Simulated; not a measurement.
# O10Na2V4, PBE: a self-consistent calculation at fixed positions

Program: an electronic-structure code (development build), plane waves with its own PAW datasets. The cell is disordered. It was generated, and needn't be a real material.

## Input

Lengths are in Å, energies in eV and positions fractional. Keys for the starting density, mixing and convergence are left out.

```yaml
crystal:
  lattice:
    - [5.373707, -0.04324, -0.408756]
    - [0.24813, 7.280862, -1.399245]
    - [0.704069, 0.990347, 5.299987]
  atoms:
    - { symbol: O, position: [0.966895, 0.919106, 0.824106] }
    - { symbol: O, position: [0.843507, 0.043758, 0.087062] }
    - { symbol: O, position: [0.582991, 0.50072, 0.814369] }
    - { symbol: O, position: [0.103648, 0.926464, 0.220615] }
    - { symbol: O, position: [0.384667, 0.897924, 0.025004] }
    - { symbol: O, position: [0.403345, 0.811613, 0.713326] }
    - { symbol: Na, position: [0.42503, 0.644467, 0.316758] }
    - { symbol: Na, position: [0.003375, 0.23319, 0.680175] }
    - { symbol: V, position: [0.455131, 0.045278, 0.426234] }
    - { symbol: V, position: [0.929142, 0.64224, 0.617194] }
    - { symbol: V, position: [0.940199, 0.490164, 0.117986] }
    - { symbol: V, position: [0.490623, 0.200147, 0.928527] }
    - { symbol: O, position: [0.783315, 0.227786, 0.296468] }
    - { symbol: O, position: [0.103367, 0.181875, 0.178583] }
    - { symbol: O, position: [0.646159, 0.393723, 0.511913] }
    - { symbol: O, position: [0.213539, 0.695629, 0.93058] }
kpoints:
  mp_grid: { grid: [4, 3, 4], shift: [0.0, 0.0, 0.5] }
magnetization:
  spin_polarized: false
scf:
  occupations: { method: fermi_dirac }
  lower_state_search: "off"
hamiltonian:
  pseudopotentials: { kind: paw }
  xc: pbe
basis:
  ecutwfc: 420
```

## Result

- Free energy: -20260.4825 eV per cell, -1266.2802 eV per atom (its zero depends on the PAW datasets)
- Energy extrapolated to zero smearing: -20260.1436 eV per cell
- Valence electrons: 130
- k-points at the start of the run: 24
- Spin: not polarised

Electrons near each atom are the smooth valence density's integral over a sphere (radii in Å: O 0.95, Na 1.40, V 1.40). The spheres may overlap, only waves up to 11 Å⁻¹ are summed, and the values aren't ionic charges.

| Atom | Electrons |
|---|---|
| O 1 | 5.35 |
| O 2 | 5.38 |
| O 3 | 5.38 |
| O 4 | 5.34 |
| O 5 | 5.36 |
| O 6 | 5.37 |
| Na 7 | 8.36 |
| Na 8 | 8.37 |
| V 9 | 11.57 |
| V 10 | 11.56 |
| V 11 | 11.62 |
| V 12 | 11.59 |
| O 13 | 5.48 |
| O 14 | 5.41 |
| O 15 | 5.39 |
| O 16 | 5.37 |

Long-wave Fourier components of the smooth valence density, as the integral over the cell of the density times exp(-iG·r), in electrons:

| h k l | d, Å | Re | Im |
|---|---|---|---|
| 0 1 0 | 7.412 | 4.86 | -4.23 |
| 0 0 1 | 5.430 | 8.10 | -1.34 |
| 1 0 0 | 5.377 | 2.27 | 0.58 |
| 1 1 0 | 4.438 | 5.97 | -11.9 |
| 0 1 -1 | 4.386 | 11.3 | 3.33 |
| 0 1 1 | 4.374 | -1.70 | -7.83 |
| 1 -1 0 | 4.272 | -22.1 | -15.0 |
| 1 0 1 | 3.928 | 3.16 | -6.73 |
| 1 0 -1 | 3.722 | 7.84 | -5.97 |
| 0 2 0 | 3.706 | 0.86 | -16.9 |
| 1 1 1 | 3.510 | -1.46 | 4.80 |
| 1 -1 1 | 3.433 | 7.72 | 8.38 |
| 1 1 -1 | 3.366 | 11.7 | 9.38 |
| 1 -1 -1 | 3.287 | -8.54 | -5.49 |

This state isn't known to be the ground state.
